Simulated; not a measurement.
# P4Si2Mg2, a composed functional: a self-consistent calculation at fixed positions

Program: an electronic-structure code (development build), plane waves with its own PAW datasets. The cell is a known structure type with other elements put in, at an estimated volume, with no exact symmetry. It was generated, and needn't be a real material.

## Input

Lengths are in Å, energies in eV and positions fractional. Keys for the starting density, mixing and convergence are left out.

```yaml
crystal:
  lattice:
    - [-0.12614776, 5.85812262, -0.09128217]
    - [5.77801638, -0.12614776, -0.02910033]
    - [2.85157931, 2.94643266, -5.08122536]
  atoms:
    - { symbol: P, position: [0.674655, 0.124294, 0.247541] }
    - { symbol: P, position: [0.88083, 0.931427, 0.744483] }
    - { symbol: P, position: [0.072703, 0.6305, 0.252377] }
    - { symbol: P, position: [0.371583, 0.317695, 0.756255] }
    - { symbol: Si, position: [0.009467, 0.002705, 0.001648] }
    - { symbol: Si, position: [0.752805, 0.238707, 0.493521] }
    - { symbol: Mg, position: [0.247466, 0.754703, 0.497163] }
    - { symbol: Mg, position: [0.490295, 0.498598, 0.006423] }
kpoints:
  mp_grid: { grid: [4, 4, 4], shift: [0.5, 0.5, 0.5] }
magnetization:
  spin_polarized: false
scf:
  occupations: { method: fermi_dirac }
  lower_state_search: "off"
hamiltonian:
  pseudopotentials: { kind: paw }
  xc: { exchange: { slater: 0.38, rpw86: 0.62 }, correlation: lyp }
basis:
  ecutwfc: 420
```

## Result

- Free energy: -8085.6025 eV per cell, -1010.7003 eV per atom (its zero depends on the PAW datasets)
- Energy extrapolated to zero smearing: -8085.6025 eV per cell
- Valence electrons: 48
- k-points at the start of the run: 32
- Spin: not polarised

Electrons near each atom are the smooth valence density's integral over a sphere (radii in Å: P 1.39, Si 1.40, Mg 1.40). The spheres may overlap, only waves up to 11 Å⁻¹ are summed, and the values aren't ionic charges.

| Atom | Electrons |
|---|---|
| P 1 | 4.78 |
| P 2 | 4.71 |
| P 3 | 4.76 |
| P 4 | 4.79 |
| Si 5 | 3.82 |
| Si 6 | 3.72 |
| Mg 7 | 9.00 |
| Mg 8 | 8.97 |

Long-wave Fourier components of the smooth valence density, as its integral over the cell times exp(-iG·r), in electrons:

| h k l | d, Å | Re | Im |
|---|---|---|---|
| 1 0 1 | 5.127 | -4.77 | 4.11 |
| 0 1 1 | 5.029 | -4.65 | -4.45 |
| 0 0 1 | 5.019 | 0.02 | -0.59 |
| 1 0 0 | 4.987 | -4.14 | -5.26 |
| 0 1 0 | 4.981 | -3.76 | 4.30 |
| 1 -1 0 | 4.202 | 0.03 | -0.05 |
| 1 1 1 | 4.023 | 0.11 | -0.16 |
| 1 -1 1 | 3.246 | 17.2 | 8.76 |
| 1 -1 -1 | 3.199 | 17.1 | -7.48 |
| 1 1 2 | 3.186 | 16.9 | -8.03 |
| 1 1 0 | 3.095 | 16.6 | 7.87 |
| 1 0 2 | 2.946 | -6.43 | -6.95 |
| 2 0 1 | 2.926 | 9.55 | 0.80 |
| 0 1 2 | 2.909 | -6.79 | 7.19 |

This state isn't known to be the ground state.
